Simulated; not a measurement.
# P4In4, PBE: a self-consistent calculation at fixed positions

Program: an electronic-structure code (development build), plane waves with its own PAW datasets. The cell is a known structure type with other elements put in, at an estimated volume. It was generated, and needn't be a real material.

## Input

Lengths are in Å, energies in eV and positions fractional. Keys for the starting density, mixing and convergence are left out.

```yaml
crystal:
  lattice:
    - [5.245071, 0.0, 0.0]
    - [0.0, 5.245071, 0.0]
    - [0.0, 0.0, 5.245071]
  atoms:
    - { symbol: P, position: [0.842, 0.842, 0.842] }
    - { symbol: P, position: [0.658, 0.158, 0.342] }
    - { symbol: P, position: [0.342, 0.658, 0.158] }
    - { symbol: P, position: [0.158, 0.342, 0.658] }
    - { symbol: In, position: [0.135, 0.135, 0.135] }
    - { symbol: In, position: [0.365, 0.865, 0.635] }
    - { symbol: In, position: [0.635, 0.365, 0.865] }
    - { symbol: In, position: [0.865, 0.635, 0.365] }
kpoints:
  mp_grid: { grid: [4, 4, 4], shift: [0.5, 0.5, 0.5] }
magnetization:
  spin_polarized: false
scf:
  occupations: { method: methfessel_paxton, width: 0.0184 }
  lower_state_search: "off"
hamiltonian:
  pseudopotentials: { kind: paw }
  xc: pbe
basis:
  ecutwfc: 420
```

## Result

- Free energy: -25410.0187 eV per cell, -3176.2523 eV per atom (its zero depends on the PAW datasets)
- Energy extrapolated to zero smearing: -25410.0188 eV per cell
- Valence electrons: 72
- k-points at the start of the run: 4
- Spin: not polarised

Electrons near each atom are the smooth valence density's integral over a sphere (radii in Å: P 1.39, In 1.40). The spheres may overlap, only waves up to 11 Å⁻¹ are summed, and the values aren't ionic charges.

| Atom | Electrons |
|---|---|
| P 1 | 4.43 |
| P 2 | 4.43 |
| P 3 | 4.43 |
| P 4 | 4.43 |
| In 5 | 11.56 |
| In 6 | 11.56 |
| In 7 | 11.56 |
| In 8 | 11.56 |

Long-wave Fourier components of the smooth valence density, as its integral over the cell times exp(-iG·r), in electrons:

| h k l | d, Å | Re | Im |
|---|---|---|---|
| 0 1 1 | 3.709 | 0.00 | -12.9 |
| 0 1 -1 | 3.709 | 0.00 | -12.9 |
| 1 0 1 | 3.709 | 0.00 | -12.9 |
| 1 0 -1 | 3.709 | 0.00 | 12.9 |
| 1 1 0 | 3.709 | 0.00 | -12.9 |
| 1 -1 0 | 3.709 | 0.00 | -12.9 |
| 1 1 1 | 3.028 | 9.94 | 8.52 |
| 1 1 -1 | 3.028 | 9.94 | -8.52 |
| 1 -1 1 | 3.028 | 9.94 | -8.52 |
| 1 -1 -1 | 3.028 | 9.94 | 8.52 |
| 0 0 2 | 2.623 | -5.31 | 0.00 |
| 0 2 0 | 2.623 | -5.31 | 0.00 |
| 2 0 0 | 2.623 | -5.31 | 0.00 |
| 0 1 2 | 2.346 | 0.00 | -13.8 |

This state isn't known to be the ground state.
